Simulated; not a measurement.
# AgTl2Ti, HSE06: a self-consistent calculation at fixed positions

Program: an electronic-structure code (development build), plane waves with its own PAW datasets. The cell is a known structure type with other elements put in, then strained and with its atoms displaced. It was generated, and needn't be a real material.

## Input

Lengths are in Å, energies in eV and positions fractional. Keys for the starting density, mixing and convergence are left out.

```yaml
crystal:
  lattice:
    - [4.325279, 0.025659, -0.014268]
    - [0.025659, 4.341222, -0.03303]
    - [-0.013959, -0.032314, 4.132146]
  atoms:
    - { symbol: Ag, position: [0.963904, 0.036709, 0.978361] }
    - { symbol: Tl, position: [0.979743, 0.444347, 0.462825] }
    - { symbol: Tl, position: [0.463961, 0.002701, 0.498386] }
    - { symbol: Ti, position: [0.492312, 0.57671, 0.023765], spin: 1.0 }
kpoints:
  mp_grid: { grid: [4, 4, 4], shift: [0, 0, 0] }
magnetization:
  spin_polarized: true
scf:
  occupations: { method: gaussian, width: 0.0565 }
hamiltonian:
  pseudopotentials: { kind: paw }
  xc: hse06
basis:
  ecutwfc: 420
```

## Result

- Free energy: -32986.6245 eV per cell, -8246.6561 eV per atom (its zero depends on the PAW datasets)
- Energy extrapolated to zero smearing: -32986.6240 eV per cell
- Valence electrons: 57
- k-points at the start of the run: 36
- Spin: collinear
- Total spin moment of the cell: about 0.9 μB

Electrons near each atom are the smooth valence density's integral over a sphere (radii in Å: Ag 1.40, Tl 1.40, Ti 1.40). The spheres may overlap, only waves up to 11 Å⁻¹ are summed, and the values aren't ionic charges. The spin moments are the program's own, from other spheres that don't overlap.

| Atom | Electrons | Spin moment, μB |
|---|---|---|
| Ag 1 | 18.24 | 0.00 |
| Tl 2 | 11.54 | -0.02 |
| Tl 3 | 11.55 | -0.02 |
| Ti 4 | 10.71 | 0.84 |

Long-wave Fourier components of the smooth valence density, as its integral over the cell times exp(-iG·r), in electrons:

| h k l | d, Å | Re | Im |
|---|---|---|---|
| 0 1 0 | 4.341 | 7.50 | -2.61 |
| 1 0 0 | 4.325 | 6.06 | 2.13 |
| 0 0 1 | 4.132 | 5.92 | -1.50 |
| 1 1 0 | 3.082 | 6.24 | -7.95 |
| 1 -1 0 | 3.046 | 4.04 | 9.22 |
| 0 1 -1 | 3.016 | 4.97 | -1.22 |
| 1 0 -1 | 2.997 | 5.44 | 1.94 |
| 1 0 1 | 2.978 | 4.93 | 4.42 |
| 0 1 1 | 2.970 | 5.66 | 6.87 |
| 1 1 -1 | 2.489 | 27.2 | -0.83 |
| 1 -1 1 | 2.459 | 25.0 | 9.62 |
| 1 1 1 | 2.452 | 24.8 | 2.74 |
| 1 -1 -1 | 2.445 | 24.6 | 6.00 |
| 0 2 0 | 2.170 | 19.1 | -5.78 |

This state isn't known to be the ground state.
